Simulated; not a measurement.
# Li2O6H6, PBE: a self-consistent calculation at fixed positions

Program: an electronic-structure code (development build), plane waves with its own PAW datasets. The cell is a known structure type with other elements put in, then strained and with its atoms displaced. It was generated, and needn't be a real material.

## Input

Lengths are in Å, energies in eV and positions fractional. Keys for the starting density, mixing and convergence are left out.

```yaml
crystal:
  lattice:
    - [2.974125, 4.800099, 0.044008]
    - [-2.759722, 4.676314, -0.104881]
    - [0.085224, -0.020117, 3.298034]
  atoms:
    - { symbol: Li, position: [0.682405, 0.653526, 0.231808] }
    - { symbol: Li, position: [0.33884, 0.327228, 0.731707] }
    - { symbol: O, position: [0.600256, 0.080652, 0.241363] }
    - { symbol: O, position: [0.910379, 0.681079, 0.743809] }
    - { symbol: O, position: [0.315321, 0.60009, 0.267239] }
    - { symbol: O, position: [0.404352, 0.907307, 0.748089] }
    - { symbol: O, position: [0.085556, 0.311281, 0.245538] }
    - { symbol: O, position: [0.677042, 0.407111, 0.7378] }
    - { symbol: H, position: [0.749642, 0.088384, 0.247519] }
    - { symbol: H, position: [0.922632, 0.836788, 0.757945] }
    - { symbol: H, position: [0.167723, 0.755187, 0.26451] }
    - { symbol: H, position: [0.241729, 0.913169, 0.753044] }
    - { symbol: H, position: [0.085241, 0.163519, 0.263271] }
    - { symbol: H, position: [0.840187, 0.230879, 0.75604] }
kpoints:
  mp_grid: { grid: [4, 4, 6], shift: [0.5, 0.5, 0.0] }
magnetization:
  spin_polarized: false
scf:
  occupations: { method: fermi_dirac }
  lower_state_search: "off"
hamiltonian:
  pseudopotentials: { kind: paw }
  xc: pbe
basis:
  ecutwfc: 420
```

## Result

- Free energy: -3898.2423 eV per cell, -278.4459 eV per atom (its zero depends on the PAW datasets)
- Energy extrapolated to zero smearing: -3898.1086 eV per cell
- Valence electrons: 48
- k-points at the start of the run: 48
- Spin: not polarised

Electrons near each atom are the smooth valence density's integral over a sphere (radii in Å: Li 1.40, O 0.95, H 0.66). The spheres may overlap, only waves up to 11 Å⁻¹ are summed, and the values aren't ionic charges.

| Atom | Electrons |
|---|---|
| Li 1 | 3.33 |
| Li 2 | 3.25 |
| O 3 | 5.75 |
| O 4 | 5.74 |
| O 5 | 5.75 |
| O 6 | 5.69 |
| O 7 | 5.83 |
| O 8 | 5.64 |
| H 9 | 1.39 |
| H 10 | 1.34 |
| H 11 | 1.38 |
| H 12 | 1.26 |
| H 13 | 1.60 |
| H 14 | 1.06 |

Long-wave Fourier components of the smooth valence density, as its integral over the cell times exp(-iG·r), in electrons:

| h k l | d, Å | Re | Im |
|---|---|---|---|
| 1 0 0 | 4.998 | -4.42 | 0.23 |
| 0 1 0 | 4.804 | -4.39 | 0.27 |
| 1 1 0 | 4.734 | -4.21 | -0.34 |
| 0 0 1 | 3.295 | -0.74 | -0.05 |
| 1 -1 0 | 2.862 | -5.77 | -0.04 |
| 2 1 0 | 2.818 | -6.41 | -0.76 |
| 1 0 1 | 2.800 | -4.20 | 0.14 |
| 0 1 -1 | 2.784 | 5.43 | 0.08 |
| 1 1 -1 | 2.722 | -4.88 | -0.41 |
| 1 2 0 | 2.713 | -5.72 | 0.39 |
| 1 0 -1 | 2.704 | 4.37 | 1.05 |
| 1 1 1 | 2.686 | 3.45 | -0.21 |
| 0 1 1 | 2.655 | -3.73 | -0.32 |
| 2 0 0 | 2.499 | -1.75 | -0.04 |

This state isn't known to be the ground state.
